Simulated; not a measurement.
# In2Ce4Ge4, PBE +U: a self-consistent calculation at fixed positions

Program: an electronic-structure code (development build), plane waves with its own PAW datasets. The cell is strained, with displaced atoms. It was generated, and needn't be a real material.

## Input

Lengths are in Å, energies in eV and positions fractional. Keys for the starting density, mixing and convergence are left out.

```yaml
crystal:
  lattice:
    - [7.913634, 0.157841, -0.061212]
    - [0.157841, 7.784031, 0.146949]
    - [-0.035458, 0.085123, 4.446843]
  atoms:
    - { symbol: In, position: [0.020772, 0.998992, 0.018408], spin: 0.0 }
    - { symbol: In, position: [0.508832, 0.536884, 0.979191], spin: 0.0 }
    - { symbol: Ce, position: [0.201706, 0.676323, 0.54674], spin: 1.0 }
    - { symbol: Ce, position: [0.361395, 0.213353, 0.483874], spin: 1.0 }
    - { symbol: Ce, position: [0.807168, 0.289921, 0.494703], spin: 1.0 }
    - { symbol: Ce, position: [0.681099, 0.793409, 0.493632], spin: 1.0 }
    - { symbol: Ge, position: [0.380859, 0.89589, 0.055489], spin: 0.0 }
    - { symbol: Ge, position: [0.100517, 0.415472, 0.980543], spin: 0.0 }
    - { symbol: Ge, position: [0.621159, 0.140775, 0.022173], spin: 0.0 }
    - { symbol: Ge, position: [0.83936, 0.582214, 0.01749], spin: 0.0 }
kpoints:
  mp_grid: { grid: [3, 3, 4], shift: [0.0, 0.0, 0.0] }
magnetization:
  spin_polarized: true
scf:
  occupations: { method: fermi_dirac }
hamiltonian:
  pseudopotentials: { kind: paw }
  xc: pbe
  hubbard:
    projectors: all-electron-ortho-atomic
    sites: [{ species: Ce, l: f, u_eff: 2.58 }]
basis:
  ecutwfc: 420
```

## Result

- Free energy: -54681.1298 eV per cell, -5468.1130 eV per atom (its zero depends on the PAW datasets)
- Energy extrapolated to zero smearing: -54681.0371 eV per cell
- Valence electrons: 130
- k-points at the start of the run: 19
- Spin: collinear
- Total spin moment of the cell: about 4.3 μB

Electrons near each atom are the smooth valence density's integral over a sphere (radii in Å: In 1.40, Ce 1.40, Ge 1.40). The spheres may overlap, only waves up to 11 Å⁻¹ are summed, and the values aren't ionic charges. The spin moments are the program's own, from other spheres that don't overlap.

| Atom | Electrons | Spin moment, μB |
|---|---|---|
| In 1 | 11.35 | 0.00 |
| In 2 | 11.54 | 0.00 |
| Ce 3 | 9.31 | 0.99 |
| Ce 4 | 9.29 | 1.01 |
| Ce 5 | 9.33 | 0.97 |
| Ce 6 | 9.31 | 0.99 |
| Ge 7 | 12.89 | -0.01 |
| Ge 8 | 12.94 | -0.01 |
| Ge 9 | 12.97 | -0.01 |
| Ge 10 | 13.08 | -0.01 |

Long-wave Fourier components of the smooth valence density, as its integral over the cell times exp(-iG·r), in electrons:

| h k l | d, Å | Re | Im |
|---|---|---|---|
| 1 0 0 | 7.908 | -5.87 | 3.91 |
| 0 1 0 | 7.775 | -5.71 | -0.42 |
| 1 1 0 | 5.660 | -6.17 | -5.29 |
| 1 -1 0 | 5.435 | -14.1 | -2.26 |
| 0 0 1 | 4.444 | 35.6 | -4.44 |
| 2 0 0 | 3.954 | 2.22 | -1.95 |
| 0 1 1 | 3.924 | -2.61 | -6.70 |
| 1 0 -1 | 3.902 | 0.03 | -1.59 |
| 0 2 0 | 3.888 | 8.09 | -5.63 |
| 1 0 1 | 3.847 | 3.76 | 4.59 |
| 0 1 -1 | 3.796 | -2.23 | 7.85 |
| 2 1 0 | 3.584 | -3.44 | -3.16 |
| 1 2 0 | 3.546 | 25.9 | 2.17 |
| 1 1 1 | 3.523 | -5.44 | -6.70 |

This state isn't known to be the ground state. An open f shell has many self-consistent states, and a run often ends in a higher one.
